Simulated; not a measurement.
# RbH, a composed functional: a self-consistent calculation at fixed positions

Program: an electronic-structure code (development build), plane waves with its own PAW datasets. The cell is strained, with displaced atoms. It was generated, and needn't be a real material.

## Input

Lengths are in Å, energies in eV and positions fractional. Keys for the starting density, mixing and convergence are left out.

```yaml
crystal:
  lattice:
    - [-0.144698, 2.863148, 3.109272]
    - [2.964762, 0.008432, 2.956142]
    - [3.228115, 2.973371, -0.25492]
  atoms:
    - { symbol: Rb, position: [0.062654, 0.021446, 0.976444] }
    - { symbol: H, position: [0.425438, 0.58965, 0.503062] }
kpoints:
  mp_grid: { grid: [5, 5, 5], shift: [0.0, 0.0, 0.0] }
magnetization:
  spin_polarized: false
scf:
  occupations: { method: tetrahedron }
  lower_state_search: "off"
hamiltonian:
  pseudopotentials: { kind: paw }
  xc:
    exchange: { pbe: { weight: 1.0, kappa: 1.245, mu: 0.1796 } }
    correlation: pbesol
basis:
  ecutwfc: 420
```

## Result

- Free energy: -3270.5948 eV per cell, -1635.2974 eV per atom (its zero depends on the PAW datasets)
- Valence electrons: 10
- k-points at the start of the run: 63
- Spin: not polarised

Electrons near each atom are the smooth valence density's integral over a sphere (radii in Å: Rb 1.40, H 0.66). The spheres may overlap, only waves up to 11 Å⁻¹ are summed, and the values aren't ionic charges.

| Atom | Electrons |
|---|---|
| Rb 1 | 7.46 |
| H 2 | 0.60 |

Long-wave Fourier components of the smooth valence density, as its integral over the cell times exp(-iG·r), in electrons:

| h k l | d, Å | Re | Im |
|---|---|---|---|
| 0 0 1 | 3.778 | 4.22 | 0.82 |
| 1 0 0 | 3.598 | 3.84 | -2.39 |
| 1 1 1 | 3.406 | 3.56 | -1.68 |
| 0 1 0 | 3.393 | 3.98 | -0.16 |
| 0 1 1 | 3.147 | 5.21 | -0.44 |
| 1 1 0 | 3.139 | 4.74 | -2.32 |
| 1 0 1 | 2.911 | 4.68 | -0.62 |
| 1 0 -1 | 2.380 | 2.98 | -1.20 |
| 1 1 2 | 2.177 | 2.78 | -0.60 |
| 0 1 -1 | 2.167 | 2.65 | -0.91 |
| 2 1 1 | 2.104 | 1.98 | -1.32 |
| 1 -1 0 | 2.100 | 2.30 | -0.12 |
| 1 2 1 | 2.093 | 2.20 | -1.33 |
| 0 1 2 | 1.980 | 1.44 | 0.53 |

This state isn't known to be the ground state.
